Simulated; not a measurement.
# O8Mg2Na4B2, r2SCAN: a self-consistent calculation at fixed positions

Program: an electronic-structure code (development build), plane waves with its own PAW datasets. The cell is a known structure type with other elements put in, at an estimated volume. It was generated, and needn't be a real material.

## Input

Lengths are in Å, energies in eV and positions fractional. Keys for the starting density, mixing and convergence are left out.

```yaml
crystal:
  lattice:
    - [6.904564, 0.0, 0.0]
    - [0.0, 5.397666, 0.0]
    - [0.002707, 0.0, 5.177192]
  atoms:
    - { symbol: O, position: [0.71678, 0.60026, 0.43548] }
    - { symbol: O, position: [0.21678, 0.39974, 0.93548] }
    - { symbol: O, position: [0.27791, 0.71452, 0.31204] }
    - { symbol: O, position: [0.77791, 0.28548, 0.81204] }
    - { symbol: Mg, position: [0.0, 0.18612, 0.0] }
    - { symbol: Mg, position: [0.5, 0.81388, 0.5] }
    - { symbol: O, position: [0.93827, 0.21182, 0.36245] }
    - { symbol: O, position: [0.43827, 0.78818, 0.86245] }
    - { symbol: O, position: [0.55832, 0.15553, 0.42645] }
    - { symbol: O, position: [0.05832, 0.84447, 0.92645] }
    - { symbol: Na, position: [0.49469, 0.18565, 0.98922] }
    - { symbol: Na, position: [0.99469, 0.81435, 0.48922] }
    - { symbol: Na, position: [0.7499, 0.6718, 0.98468] }
    - { symbol: Na, position: [0.2499, 0.3282, 0.48468] }
    - { symbol: B, position: [0.24768, 0.68748, 0.00561] }
    - { symbol: B, position: [0.74768, 0.31252, 0.50561] }
kpoints:
  mp_grid: { grid: [3, 4, 4], shift: [0.0, 0.0, 0.0] }
magnetization:
  spin_polarized: false
scf:
  occupations: { method: fermi_dirac }
  lower_state_search: "off"
hamiltonian:
  pseudopotentials: { kind: paw }
  xc: r2scan
total_charge: 2
basis:
  ecutwfc: 500
```

## Result

- Free energy: -14684.8862 eV per cell, -917.8054 eV per atom (its zero depends on the PAW datasets)
- Energy extrapolated to zero smearing: -14684.5721 eV per cell
- Valence electrons: 108
- k-points at the start of the run: 21
- Spin: not polarised

Electrons near each atom are the smooth valence density's integral over a sphere (radii in Å: O 0.95, Mg 1.40, Na 1.40, B 1.15). The spheres may overlap, only waves up to 11 Å⁻¹ are summed, and the values aren't ionic charges.

| Atom | Electrons |
|---|---|
| O 1 | 5.62 |
| O 2 | 5.62 |
| O 3 | 5.63 |
| O 4 | 5.63 |
| Mg 5 | 10.03 |
| Mg 6 | 10.03 |
| O 7 | 5.61 |
| O 8 | 5.61 |
| O 9 | 5.61 |
| O 10 | 5.61 |
| Na 11 | 8.44 |
| Na 12 | 8.44 |
| Na 13 | 8.36 |
| Na 14 | 8.36 |
| B 15 | 3.53 |
| B 16 | 3.53 |

Long-wave Fourier components of the smooth valence density, as its integral over the cell times exp(-iG·r), in electrons:

| h k l | d, Å | Re | Im |
|---|---|---|---|
| 0 1 0 | 5.398 | 1.24 | 0.00 |
| 1 1 0 | 4.253 | 0.57 | -5.38 |
| 1 -1 0 | 4.253 | -0.57 | 5.38 |
| 1 0 1 | 4.143 | 3.96 | -1.91 |
| 1 0 -1 | 4.141 | 8.62 | 1.06 |
| 0 1 1 | 3.736 | 0.05 | -7.49 |
| 0 1 -1 | 3.736 | -0.05 | -7.49 |
| 2 0 0 | 3.452 | 8.58 | 0.55 |
| 1 1 1 | 3.287 | 2.93 | -2.64 |
| 1 -1 1 | 3.287 | 2.93 | -2.64 |
| 1 1 -1 | 3.285 | 0.64 | -1.21 |
| 1 -1 -1 | 3.285 | 0.64 | -1.21 |
| 2 1 0 | 2.908 | 31.2 | 0.80 |
| 2 -1 0 | 2.908 | 31.2 | 0.80 |

This state isn't known to be the ground state.
